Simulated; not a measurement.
# Cu2C2Ni2O2, r2SCAN +U: a self-consistent calculation at fixed positions

Program: an electronic-structure code (development build), plane waves with its own PAW datasets. The cell is a known structure type with other elements put in, at an estimated volume. It was generated, and needn't be a real material.

## Input

Lengths are in Å, energies in eV and positions fractional. Keys for the starting density, mixing and convergence are left out.

```yaml
crystal:
  lattice:
    - [3.4451417, 0.0, 0.0]
    - [0.0, 3.4451417, 0.0]
    - [0.0, 0.0, 7.7927863]
  atoms:
    - { symbol: Cu, position: [0.75, 0.25, 0.5], spin: 1.0 }
    - { symbol: Cu, position: [0.25, 0.75, 0.5], spin: -1.0 }
    - { symbol: C, position: [0.25, 0.25, 0.3442] }
    - { symbol: C, position: [0.75, 0.75, 0.6558] }
    - { symbol: Ni, position: [0.25, 0.75, 0.0], spin: 2.0 }
    - { symbol: Ni, position: [0.75, 0.25, 0.0], spin: -2.0 }
    - { symbol: O, position: [0.25, 0.25, 0.9256] }
    - { symbol: O, position: [0.75, 0.75, 0.0744] }
kpoints:
  mp_grid: { grid: [5, 5, 3], shift: [0.0, 0.0, 0.0] }
magnetization:
  spin_polarized: true
scf:
  occupations: { method: fermi_dirac, width: 0.0606 }
hamiltonian:
  pseudopotentials: { kind: paw }
  xc: r2scan
  hubbard:
    projectors: all-electron-ortho-atomic
    sites:
      - { species: Cu, l: d, u_eff: 5.16 }
      - { species: Ni, l: d, u_eff: 3.59 }
basis:
  ecutwfc: 500
```

## Result

- Free energy: -26576.5267 eV per cell, -3322.0658 eV per atom (its zero depends on the PAW datasets)
- Energy extrapolated to zero smearing: -26576.4948 eV per cell
- Valence electrons: 94
- k-points at the start of the run: 38 (the crystal's symmetry wasn't imposed)
- Spin: collinear
- Total spin moment of the cell: about 0.0 μB

Electrons near each atom are the smooth valence density's integral over a sphere (radii in Å: Cu 1.40, C 1.06, Ni 1.38, O 0.95). The spheres may overlap, only waves up to 11 Å⁻¹ are summed, and the values aren't ionic charges. The spin moments are the program's own, from other spheres that don't overlap.

| Atom | Electrons | Spin moment, μB |
|---|---|---|
| Cu 1 | 19.05 | 0.00 |
| Cu 2 | 19.05 | 0.00 |
| C 3 | 3.34 | 0.02 |
| C 4 | 3.34 | -0.01 |
| Ni 5 | 19.00 | 1.53 |
| Ni 6 | 19.00 | -1.53 |
| O 7 | 5.96 | -0.03 |
| O 8 | 5.96 | 0.03 |

Long-wave Fourier components of the smooth valence density, as its integral over the cell times exp(-iG·r), in electrons:

| h k l | d, Å | Re | Im |
|---|---|---|---|
| 0 0 1 | 7.793 | 4.06 | 0.00 |
| 0 0 2 | 3.896 | 65.6 | 0.00 |
| 0 1 1 | 3.151 | 0.39 | 0.00 |
| 0 1 -1 | 3.151 | -0.39 | 0.00 |
| 1 0 1 | 3.151 | 0.34 | 0.00 |
| 1 0 -1 | 3.151 | -0.34 | 0.00 |
| 0 0 3 | 2.598 | 2.89 | 0.00 |
| 0 1 2 | 2.581 | 9.91 | 0.00 |
| 0 1 -2 | 2.581 | -9.91 | 0.00 |
| 1 0 2 | 2.581 | 9.83 | 0.00 |
| 1 0 -2 | 2.581 | -9.83 | 0.00 |
| 1 1 0 | 2.436 | 39.2 | 0.00 |
| 1 -1 0 | 2.436 | -39.2 | 0.00 |
| 1 1 1 | 2.325 | -6.83 | 0.00 |

This state isn't known to be the ground state.
